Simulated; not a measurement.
# Sr2PdO3, a composed functional: a self-consistent calculation at fixed positions

Program: an electronic-structure code (development build), plane waves with its own PAW datasets. The cell is a known structure type with other elements put in, at an estimated volume. It was generated, and needn't be a real material.

## Input

Lengths are in Å, energies in eV and positions fractional. Keys for the starting density, mixing and convergence are left out.

```yaml
crystal:
  lattice:
    - [0.0, 0.0, 3.682743]
    - [0.0, -3.91679, 0.0]
    - [6.400784, 1.958395, -1.841371]
  atoms:
    - { symbol: Sr, position: [0.3539, 0.3539, 0.7078] }
    - { symbol: Sr, position: [0.6461, 0.6461, 0.2922] }
    - { symbol: Pd, position: [0.0, 0.0, 0.0], spin: 1.0 }
    - { symbol: O, position: [0.0, 0.5, 0.0] }
    - { symbol: O, position: [0.1519, 0.1519, 0.3038] }
    - { symbol: O, position: [0.8481, 0.8481, 0.6962] }
kpoints:
  mp_grid: { grid: [3, 3, 2], shift: [0, 0, 0] }
magnetization:
  spin_polarized: true
scf:
  occupations: { method: fermi_dirac }
hamiltonian:
  pseudopotentials: { kind: paw }
  xc:
    exchange: pbe
    correlation: pbe
    exx: { coeff: 0.167, omega: 0.21 }
basis:
  ecutwfc: 420
```

## Result

The hybrid ran on the mesh above. Its free energy and density were then corrected to a 5×5×3 mesh, by adding the change that a PBE run showed between the two meshes.

- Free energy: -15772.9243 eV per cell, -2628.8207 eV per atom (its zero depends on the PAW datasets)
- Valence electrons: 56
- k-points at the start of the run: 10
- Spin: collinear, with every site's spin moment under 0.01 μB

Electrons near each atom are the smooth valence density's integral over a sphere (radii in Å: Sr 1.40, Pd 1.40, O 0.95). The spheres may overlap, only waves up to 11 Å⁻¹ are summed, and the values aren't ionic charges.

| Atom | Electrons |
|---|---|
| Sr 1 | 8.07 |
| Sr 2 | 8.07 |
| Pd 3 | 17.99 |
| O 4 | 5.77 |
| O 5 | 5.69 |
| O 6 | 5.69 |

Long-wave Fourier components of the smooth valence density, as its integral over the cell times exp(-iG·r), in electrons:

| h k l | d, Å | Re | Im |
|---|---|---|---|
| 0 0 1 | 6.401 | 13.8 | 0.00 |
| 0 1 0 | 3.745 | 7.11 | 0.00 |
| 0 1 -1 | 3.745 | 7.11 | 0.00 |
| 1 0 0 | 3.539 | 16.9 | 0.00 |
| 1 0 -1 | 3.539 | 16.9 | 0.00 |
| 0 0 2 | 3.200 | 0.73 | 0.00 |
| 0 1 1 | 2.885 | 6.51 | 0.00 |
| 0 1 -2 | 2.885 | 6.51 | 0.00 |
| 1 0 1 | 2.788 | 14.6 | 0.00 |
| 1 0 -2 | 2.788 | 14.6 | 0.00 |
| 1 1 -1 | 2.683 | 22.7 | 0.00 |
| 1 -1 0 | 2.683 | 22.7 | 0.00 |
| 1 1 0 | 2.474 | 1.23 | 0.00 |
| 1 1 -2 | 2.474 | 1.23 | 0.00 |

This state isn't known to be the ground state.
